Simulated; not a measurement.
# Rh2Bi4, HSE06: a self-consistent calculation at fixed positions

Program: an electronic-structure code (development build), plane waves with its own PAW datasets. The cell is a known structure type with other elements put in, at an estimated volume. It was generated, and needn't be a real material.

## Input

Lengths are in Å, energies in eV and positions fractional. Keys for the starting density, mixing and convergence are left out.

```yaml
crystal:
  lattice:
    - [-3.32285387, 3.32285387, 2.90314155]
    - [3.32285387, -3.32285387, 2.90314155]
    - [3.32285387, 3.32285387, -2.90314155]
  atoms:
    - { symbol: Rh, position: [0.25, 0.25, 0.0] }
    - { symbol: Rh, position: [0.75, 0.75, 0.0] }
    - { symbol: Bi, position: [0.666, 0.166, 0.832] }
    - { symbol: Bi, position: [0.166, 0.334, 0.5] }
    - { symbol: Bi, position: [0.334, 0.834, 0.168] }
    - { symbol: Bi, position: [0.834, 0.666, 0.5] }
kpoints:
  mp_grid: { grid: [3, 3, 2], shift: [0, 0, 0] }
magnetization:
  spin_polarized: false
scf:
  occupations: { method: fermi_dirac }
hamiltonian:
  pseudopotentials: { kind: paw }
  xc: hse06
basis:
  ecutwfc: 420
```

## Result

The hybrid ran on the mesh above. Its free energy and density were then corrected to a 4×4×4 mesh, by adding the change that a PBE run showed between the two meshes.

- Free energy: -62411.5117 eV per cell, -10401.9186 eV per atom (its zero depends on the PAW datasets)
- Valence electrons: 94
- k-points at the start of the run: 8
- Spin: not polarised

Electrons near each atom are the smooth valence density's integral over a sphere (radii in Å: Rh 1.40, Bi 1.40). The spheres may overlap, only waves up to 11 Å⁻¹ are summed, and the values aren't ionic charges.

| Atom | Electrons |
|---|---|
| Rh 1 | 16.40 |
| Rh 2 | 16.40 |
| Bi 3 | 12.88 |
| Bi 4 | 12.88 |
| Bi 5 | 12.88 |
| Bi 6 | 12.88 |

Long-wave Fourier components of the smooth valence density, as its integral over the cell times exp(-iG·r), in electrons:

| h k l | d, Å | Re | Im |
|---|---|---|---|
| 0 0 1 | 4.699 | 16.7 | 0.00 |
| 1 -1 0 | 4.699 | 16.7 | 0.00 |
| 1 -1 -1 | 3.323 | 6.20 | 0.00 |
| 1 -1 1 | 3.323 | 6.20 | 0.00 |
| 1 1 -1 | 2.903 | 9.42 | 0.00 |
| 0 1 1 | 2.646 | 20.4 | 0.00 |
| 1 -2 0 | 2.646 | -20.4 | 0.00 |
| 1 -2 1 | 2.646 | 20.4 | 0.00 |
| 2 -1 0 | 2.646 | 20.4 | 0.00 |
| 2 -1 -1 | 2.646 | -20.4 | 0.00 |
| 0 1 -2 | 2.646 | -20.4 | 0.00 |
| 1 0 1 | 2.646 | -20.4 | 0.00 |
| 1 0 -2 | 2.646 | 20.4 | 0.00 |
| 0 2 -1 | 2.470 | -24.1 | 0.00 |

This state isn't known to be the ground state.
